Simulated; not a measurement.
# Co2Ge2La2, PBE: a self-consistent calculation at fixed positions

Program: an electronic-structure code (development build), plane waves with its own PAW datasets. The cell is a known structure type with other elements put in, at an estimated volume. It was generated, and needn't be a real material.

## Input

Lengths are in Å, energies in eV and positions fractional. Keys for the starting density, mixing and convergence are left out.

```yaml
crystal:
  lattice:
    - [4.194805, 0.0, 0.0]
    - [0.0, 4.194805, 0.0]
    - [0.0, 0.0, 6.905836]
  atoms:
    - { symbol: Co, position: [0.0, 0.0, 0.0] }
    - { symbol: Co, position: [0.5, 0.5, 0.0] }
    - { symbol: Ge, position: [0.0, 0.5, 0.83] }
    - { symbol: Ge, position: [0.5, 0.0, 0.17] }
    - { symbol: La, position: [0.0, 0.5, 0.33] }
    - { symbol: La, position: [0.5, 0.0, 0.67] }
kpoints:
  mp_grid: { grid: [4, 4, 3], shift: [0.5, 0.5, 0.0] }
magnetization:
  spin_polarized: false
scf:
  occupations: { method: fermi_dirac }
  lower_state_search: "off"
hamiltonian:
  pseudopotentials: { kind: paw }
  xc: pbe
basis:
  ecutwfc: 420
```

## Result

- Free energy: -31345.9718 eV per cell, -5224.3286 eV per atom (its zero depends on the PAW datasets)
- Energy extrapolated to zero smearing: -31345.8745 eV per cell
- Valence electrons: 84
- k-points at the start of the run: 6
- Spin: not polarised

Electrons near each atom are the smooth valence density's integral over a sphere (radii in Å: Co 1.39, Ge 1.40, La 1.40). The spheres may overlap, only waves up to 11 Å⁻¹ are summed, and the values aren't ionic charges.

| Atom | Electrons |
|---|---|
| Co 1 | 16.89 |
| Co 2 | 16.89 |
| Ge 3 | 13.31 |
| Ge 4 | 13.31 |
| La 5 | 8.31 |
| La 6 | 8.31 |

Long-wave Fourier components of the smooth valence density, as its integral over the cell times exp(-iG·r), in electrons:

| h k l | d, Å | Re | Im |
|---|---|---|---|
| 0 0 1 | 6.906 | 35.9 | 0.00 |
| 0 1 1 | 3.585 | 0.00 | -9.49 |
| 0 1 -1 | 3.585 | 0.00 | 9.49 |
| 1 0 1 | 3.585 | 0.00 | 9.49 |
| 1 0 -1 | 3.585 | 0.00 | -9.49 |
| 0 0 2 | 3.453 | 10.1 | 0.00 |
| 1 1 0 | 2.966 | -1.93 | 0.00 |
| 1 -1 0 | 2.966 | -1.93 | 0.00 |
| 1 1 1 | 2.725 | 18.4 | 0.00 |
| 1 1 -1 | 2.725 | 18.4 | 0.00 |
| 1 -1 1 | 2.725 | 18.4 | 0.00 |
| 1 -1 -1 | 2.725 | 18.4 | 0.00 |
| 0 1 2 | 2.666 | 0.00 | -20.5 |
| 0 1 -2 | 2.666 | 0.00 | 20.5 |

This state isn't known to be the ground state.
